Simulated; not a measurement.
# CoFe, PBE: a self-consistent calculation at fixed positions

Program: an electronic-structure code (development build), plane waves with its own PAW datasets. The cell is a known structure type with other elements put in, at an estimated volume, with no exact symmetry. It was generated, and needn't be a real material.

## Input

Lengths are in Å, energies in eV and positions fractional. Keys for the starting density, mixing and convergence are left out.

```yaml
crystal:
  lattice:
    - [3.39842681, 1.95625431, 1.71069585]
    - [1.52549945, 3.65262545, 1.73182421]
    - [1.59183797, 1.87971937, 3.41779935]
  atoms:
    - { symbol: Co, position: [0.024266512, 0.996389575, 0.996704838], spin: 1.98, spin_axis: [0.79155, 0.50271, 0.34746] }
    - { symbol: Fe, position: [0.498525847, 0.507313345, 0.495619328], spin: 2.64, spin_axis: [-0.23145, -0.89452, 0.38245] }
kpoints:
  mp_grid: { grid: [8, 8, 8], shift: [0.5, 0.5, 0.0] }
magnetization:
  noncollinear: true
  spin_orbit: false
scf:
  occupations: { method: fermi_dirac }
hamiltonian:
  pseudopotentials: { kind: paw }
  xc: pbe
basis:
  ecutwfc: 420
```

## Result

The moments were held by a constraint that the input above leaves out: spin_locking {"lock_directions": true}.

- Free energy: -9606.3392 eV per cell, -4803.1696 eV per atom (its zero depends on the PAW datasets)
- Energy extrapolated to zero smearing: -9606.2756 eV per cell
- Valence electrons: 33
- k-points at the start of the run: 256
- Spin: spinor wavefunctions
- Total spin moment of the cell: about (-0.4, -1.6, 0.7) μB

Electrons near each atom are the smooth valence density's integral over a sphere (radii in Å: Co 1.39, Fe 1.40). The spheres may overlap, only waves up to 11 Å⁻¹ are summed, and the values aren't ionic charges. The spin moments are the program's own, under a smooth weight round each atom that overlaps its neighbours', so an atom can show some of a neighbour's spin and they needn't add up to the total.

| Atom | Electrons | Spin moment (x, y, z), μB |
|---|---|---|
| Co 1 | 17.19 | -0.01, -0.03, 0.01 |
| Fe 2 | 16.21 | -0.40, -1.54, 0.66 |

Long-wave Fourier components of the smooth valence density, as its integral over the cell times exp(-iG·r), in electrons:

| h k l | d, Å | Re | Im |
|---|---|---|---|
| 1 1 1 | 4.018 | 1.04 | -1.43 |
| 1 0 0 | 2.153 | 1.07 | -1.63 |
| 0 1 0 | 2.132 | 1.20 | 0.63 |
| 0 0 1 | 2.072 | 1.19 | -0.04 |
| 0 1 1 | 2.056 | 18.3 | 0.27 |
| 1 1 0 | 2.022 | 17.9 | -1.55 |
| 2 2 2 | 2.009 | 17.7 | -2.22 |
| 1 0 1 | 2.002 | 17.8 | -0.94 |
| 1 2 1 | 1.783 | 15.9 | -1.15 |
| 2 1 1 | 1.771 | 15.5 | -2.20 |
| 1 1 2 | 1.702 | 15.1 | -0.59 |
| 2 2 1 | 1.621 | 0.93 | -1.53 |
| 1 2 2 | 1.620 | 1.12 | -0.34 |
| 2 1 2 | 1.576 | 0.92 | -1.96 |
